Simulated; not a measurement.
# F6AgGe, r2SCAN: a self-consistent calculation at fixed positions

Program: an electronic-structure code (development build), plane waves with its own PAW datasets. The cell is a known structure type with other elements put in, at an estimated volume, with no exact symmetry. It was generated, and needn't be a real material.

## Input

Lengths are in Å, energies in eV and positions fractional. Keys for the starting density, mixing and convergence are left out.

```yaml
crystal:
  lattice:
    - [4.91478149, 0.06985966, -0.1079691]
    - [-2.32668818, 4.29550711, 0.11648624]
    - [-0.07388461, -2.51266348, 4.79466881]
  atoms:
    - { symbol: F, position: [0.273454, 0.87862, 0.770294] }
    - { symbol: F, position: [0.741054, 0.09922, 0.221721] }
    - { symbol: F, position: [0.555828, 0.420571, 0.734414] }
    - { symbol: F, position: [0.400519, 0.533167, 0.225214] }
    - { symbol: F, position: [0.845384, 0.117477, 0.716126] }
    - { symbol: F, position: [0.154889, 0.895283, 0.285399] }
    - { symbol: Ag, position: [0.998093, 0.993129, 0.013479] }
    - { symbol: Ge, position: [0.448793, 0.018723, 0.520073] }
kpoints:
  mp_grid: { grid: [4, 5, 4], shift: [0.5, 0.0, 0.5] }
magnetization:
  spin_polarized: false
scf:
  occupations: { method: gaussian, width: 0.2409 }
  lower_state_search: "off"
hamiltonian:
  pseudopotentials: { kind: paw }
  xc: r2scan
basis:
  ecutwfc: 500
```

## Result

- Free energy: -16761.6975 eV per cell, -2095.2122 eV per atom (its zero depends on the PAW datasets)
- Energy extrapolated to zero smearing: -16761.6472 eV per cell
- Valence electrons: 75
- k-points at the start of the run: 40
- Spin: not polarised

Electrons near each atom are the smooth valence density's integral over a sphere (radii in Å: F 0.96, Ag 1.40, Ge 1.40). The spheres may overlap, only waves up to 11 Å⁻¹ are summed, and the values aren't ionic charges.

| Atom | Electrons |
|---|---|
| F 1 | 6.78 |
| F 2 | 6.76 |
| F 3 | 6.85 |
| F 4 | 6.68 |
| F 5 | 6.72 |
| F 6 | 6.96 |
| Ag 7 | 18.45 |
| Ge 8 | 15.32 |

Long-wave Fourier components of the smooth valence density, as its integral over the cell times exp(-iG·r), in electrons:

| h k l | d, Å | Re | Im |
|---|---|---|---|
| 0 0 1 | 4.829 | 3.99 | 0.17 |
| 1 0 0 | 4.201 | -0.55 | -4.64 |
| 1 -1 0 | 4.091 | 3.39 | -3.96 |
| 0 1 -1 | 4.030 | -1.25 | 2.35 |
| 0 1 0 | 3.864 | 32.0 | -2.03 |
| 1 0 -1 | 3.688 | 24.9 | 6.67 |
| 1 -1 1 | 3.527 | 28.0 | 1.53 |
| 1 -1 -1 | 2.829 | 14.1 | 8.25 |
| 1 0 1 | 2.822 | 16.1 | -0.60 |
| 0 1 -2 | 2.655 | 19.4 | 2.62 |
| 1 1 -1 | 2.531 | 11.3 | 4.18 |
| 0 1 1 | 2.515 | 5.14 | 1.80 |
| 2 -1 0 | 2.455 | 0.12 | 5.97 |
| 1 -2 1 | 2.432 | 3.39 | 1.81 |

This state isn't known to be the ground state.
